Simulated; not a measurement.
# VGe3Rb, PBE with spin-orbit coupling: a self-consistent calculation at fixed positions

Program: an electronic-structure code (development build), plane waves with its own PAW datasets. The cell is a known structure type with other elements put in, then strained and with its atoms displaced. It was generated, and needn't be a real material.

## Input

Lengths are in Å, energies in eV and positions fractional. Keys for the starting density, mixing and convergence are left out.

```yaml
crystal:
  lattice:
    - [4.602251, 0.021804, -0.022229]
    - [0.021804, 4.60983, -0.000595]
    - [-0.022229, -0.000595, 4.603461]
  atoms:
    - { symbol: V, position: [0.471052, 0.516554, 0.489144] }
    - { symbol: Ge, position: [0.536247, 0.528709, 0.004596] }
    - { symbol: Ge, position: [0.00205, 0.50118, 0.508634] }
    - { symbol: Ge, position: [0.500053, 0.998988, 0.54154] }
    - { symbol: Rb, position: [0.977362, 0.027471, 0.033733] }
kpoints:
  mp_grid: { grid: [4, 4, 4], shift: [0.5, 0.0, 0.5] }
magnetization:
  noncollinear: true
  spin_orbit: true
scf:
  occupations: { method: fermi_dirac }
hamiltonian:
  pseudopotentials: { kind: paw_fr }
  xc: pbe
basis:
  ecutwfc: 420
```

## Result

- Free energy: -19064.3141 eV per cell, -3812.8628 eV per atom (its zero depends on the PAW datasets)
- Energy extrapolated to zero smearing: -19064.2844 eV per cell
- Valence electrons: 64
- k-points at the start of the run: 32
- Spin: spinor wavefunctions, with every site's spin moment under 0.01 μB

Electrons near each atom are the smooth valence density's integral over a sphere (radii in Å: V 1.40, Ge 1.40, Rb 1.40). The spheres may overlap, only waves up to 11 Å⁻¹ are summed, and the values aren't ionic charges.

| Atom | Electrons |
|---|---|
| V 1 | 13.11 |
| Ge 2 | 13.03 |
| Ge 3 | 13.10 |
| Ge 4 | 13.04 |
| Rb 5 | 7.61 |

Long-wave Fourier components of the smooth valence density, as its integral over the cell times exp(-iG·r), in electrons:

| h k l | d, Å | Re | Im |
|---|---|---|---|
| 0 1 0 | 4.610 | -16.0 | 2.30 |
| 0 0 1 | 4.603 | -15.9 | 1.21 |
| 1 0 0 | 4.602 | -15.8 | 1.36 |
| 1 1 0 | 3.272 | 2.64 | -3.29 |
| 1 0 -1 | 3.270 | 3.02 | 6.79 |
| 0 1 -1 | 3.258 | 3.78 | -2.04 |
| 0 1 1 | 3.257 | 3.66 | 1.94 |
| 1 -1 0 | 3.241 | 2.81 | 3.60 |
| 1 0 1 | 3.239 | 3.15 | 2.53 |
| 1 1 -1 | 2.676 | 21.9 | -0.09 |
| 1 -1 -1 | 2.659 | 22.2 | 2.60 |
| 1 1 1 | 2.658 | 21.6 | -8.63 |
| 1 -1 1 | 2.642 | 22.8 | -5.86 |
| 0 2 0 | 2.305 | 32.7 | -5.12 |

This state isn't known to be the ground state.
